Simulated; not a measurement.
# Ga2Mn6N2, r2SCAN: a self-consistent calculation at fixed positions

Program: an electronic-structure code (development build), plane waves with its own PAW datasets. The cell is a slab in vacuum. It was generated, and needn't be a real material.

## Input

Lengths are in Å, energies in eV and positions fractional. Keys for the starting density, mixing and convergence are left out.

```yaml
crystal:
  lattice:
    - [3.91414, 0.0, 0.0]
    - [-0.002168, -3.931873, 0.0]
    - [0.0, 0.0, 18.266764]
  atoms:
    - { symbol: Ga, position: [0.005109, 0.988164, 0.051808] }
    - { symbol: Ga, position: [0.030759, 0.020627, 0.270481] }
    - { symbol: Mn, position: [0.561062, 0.481455, 0.066939] }
    - { symbol: Mn, position: [0.563064, 0.436715, 0.267247] }
    - { symbol: Mn, position: [0.534044, 0.937551, 0.158634] }
    - { symbol: Mn, position: [0.569867, 0.936263, 0.376148] }
    - { symbol: Mn, position: [0.063796, 0.494358, 0.154305] }
    - { symbol: Mn, position: [0.076315, 0.4257, 0.374868] }
    - { symbol: "N", position: [0.513948, 0.48961, 0.159143] }
    - { symbol: "N", position: [0.609145, 0.470857, 0.376138] }
kpoints:
  mp_grid: { grid: [5, 5, 1], shift: [0.0, 0.0, 0.0] }
magnetization:
  spin_polarized: false
scf:
  occupations: { method: fermi_dirac }
  lower_state_search: "off"
hamiltonian:
  pseudopotentials: { kind: paw }
  xc: r2scan
basis:
  ecutwfc: 500
```

## Result

- Free energy: -31767.1952 eV per cell, -3176.7195 eV per atom (its zero depends on the PAW datasets)
- Energy extrapolated to zero smearing: -31766.9147 eV per cell
- Valence electrons: 126
- k-points at the start of the run: 13
- Spin: not polarised

Electrons near each atom are the smooth valence density's integral over a sphere (radii in Å: Ga 1.40, Mn 1.40, N 1.02). The spheres may overlap, only waves up to 11 Å⁻¹ are summed, and the values aren't ionic charges.

| Atom | Electrons |
|---|---|
| Ga 1 | 11.96 |
| Ga 2 | 12.13 |
| Mn 3 | 15.17 |
| Mn 4 | 14.86 |
| Mn 5 | 15.14 |
| Mn 6 | 14.74 |
| Mn 7 | 15.18 |
| Mn 8 | 14.81 |
| N 9 | 5.48 |
| N 10 | 5.06 |

Long-wave Fourier components of the smooth valence density, as the integral over the cell of the density times exp(-iG·r), in electrons:

| h k l | d, Å | Re | Im |
|---|---|---|---|
| 0 0 1 | 18.267 | 17.0 | -90.8 |
| 0 0 2 | 9.133 | -19.4 | -9.30 |
| 0 0 3 | 6.089 | 10.4 | -27.3 |
| 0 0 4 | 4.567 | -27.5 | -12.3 |
| 0 1 0 | 3.932 | -10.6 | -4.08 |
| 1 0 0 | 3.914 | -9.31 | 7.02 |
| 0 1 1 | 3.844 | -5.49 | 11.8 |
| 0 1 -1 | 3.844 | 2.40 | -5.42 |
| 1 0 1 | 3.827 | 4.04 | 9.17 |
| 1 0 -1 | 3.827 | -4.49 | -7.30 |
| 0 0 5 | 3.653 | 6.36 | 7.09 |
| 0 1 2 | 3.611 | 8.17 | 7.67 |
| 0 1 -2 | 3.611 | -2.97 | -0.01 |
| 1 0 2 | 3.598 | 2.88 | 3.56 |

This state isn't known to be the ground state. Spin polarisation was switched off, and a magnetic state may lie much lower.
